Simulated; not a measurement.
# Be4O4, PBE: a self-consistent calculation at fixed positions

Program: an electronic-structure code (development build), plane waves with its own PAW datasets. The cell is strained, with displaced atoms. It was generated, and needn't be a real material.

## Input

Lengths are in Å, energies in eV and positions fractional. Keys for the starting density, mixing and convergence are left out.

```yaml
crystal:
  lattice:
    - [4.030288, 2.332747, 0.004931]
    - [-1.339253, 2.325514, 0.008267]
    - [2.682062, 0.017551, 4.376926]
  atoms:
    - { symbol: Be, position: [0.163139, 0.505095, 0.977418] }
    - { symbol: Be, position: [0.667423, 0.029187, 0.012837] }
    - { symbol: Be, position: [0.080587, 0.237707, 0.509166] }
    - { symbol: Be, position: [0.562597, 0.768927, 0.508909] }
    - { symbol: O, position: [0.500276, 0.170336, 0.362987] }
    - { symbol: O, position: [0.961931, 0.69832, 0.390979] }
    - { symbol: O, position: [0.384489, 0.937906, 0.878358] }
    - { symbol: O, position: [0.898756, 0.478167, 0.893035] }
kpoints:
  mp_grid: { grid: [5, 7, 4], shift: [0.5, 0.0, 0.5] }
magnetization:
  spin_polarized: false
scf:
  occupations: { method: fermi_dirac }
  lower_state_search: "off"
hamiltonian:
  pseudopotentials: { kind: paw }
  xc: pbe
basis:
  ecutwfc: 420
```

## Result

- Free energy: -2652.0925 eV per cell, -331.5116 eV per atom (its zero depends on the PAW datasets)
- Energy extrapolated to zero smearing: -2652.0925 eV per cell
- Valence electrons: 32
- k-points at the start of the run: 70
- Spin: not polarised

Electrons near each atom are the smooth valence density's integral over a sphere (radii in Å: Be 1.31, O 0.95). The spheres may overlap, only waves up to 11 Å⁻¹ are summed, and the values aren't ionic charges.

| Atom | Electrons |
|---|---|
| Be 1 | 4.96 |
| Be 2 | 4.60 |
| Be 3 | 4.02 |
| Be 4 | 4.76 |
| O 5 | 5.98 |
| O 6 | 5.89 |
| O 7 | 5.94 |
| O 8 | 5.99 |

Long-wave Fourier components of the smooth valence density, as the integral over the cell of the density times exp(-iG·r), in electrons:

| h k l | d, Å | Re | Im |
|---|---|---|---|
| 0 0 1 | 4.378 | 0.39 | -0.26 |
| 1 0 1 | 4.115 | 1.45 | -0.21 |
| 1 0 0 | 4.108 | 0.16 | 0.82 |
| 0 1 0 | 2.570 | 0.45 | 1.25 |
| 0 1 -1 | 2.561 | 0.21 | 0.64 |
| 1 0 2 | 2.476 | 1.52 | 0.68 |
| 1 0 -1 | 2.471 | -0.99 | -1.33 |
| 2 0 1 | 2.328 | -8.04 | 0.19 |
| 1 1 0 | 2.327 | -8.52 | 0.48 |
| 1 -1 1 | 2.323 | -7.07 | -0.23 |
| 0 0 2 | 2.189 | 1.83 | 13.7 |
| 1 1 1 | 2.061 | 6.80 | -7.52 |
| 2 0 2 | 2.058 | -7.28 | 7.96 |
| 1 -1 0 | 2.056 | -7.77 | -8.14 |

This state isn't known to be the ground state.
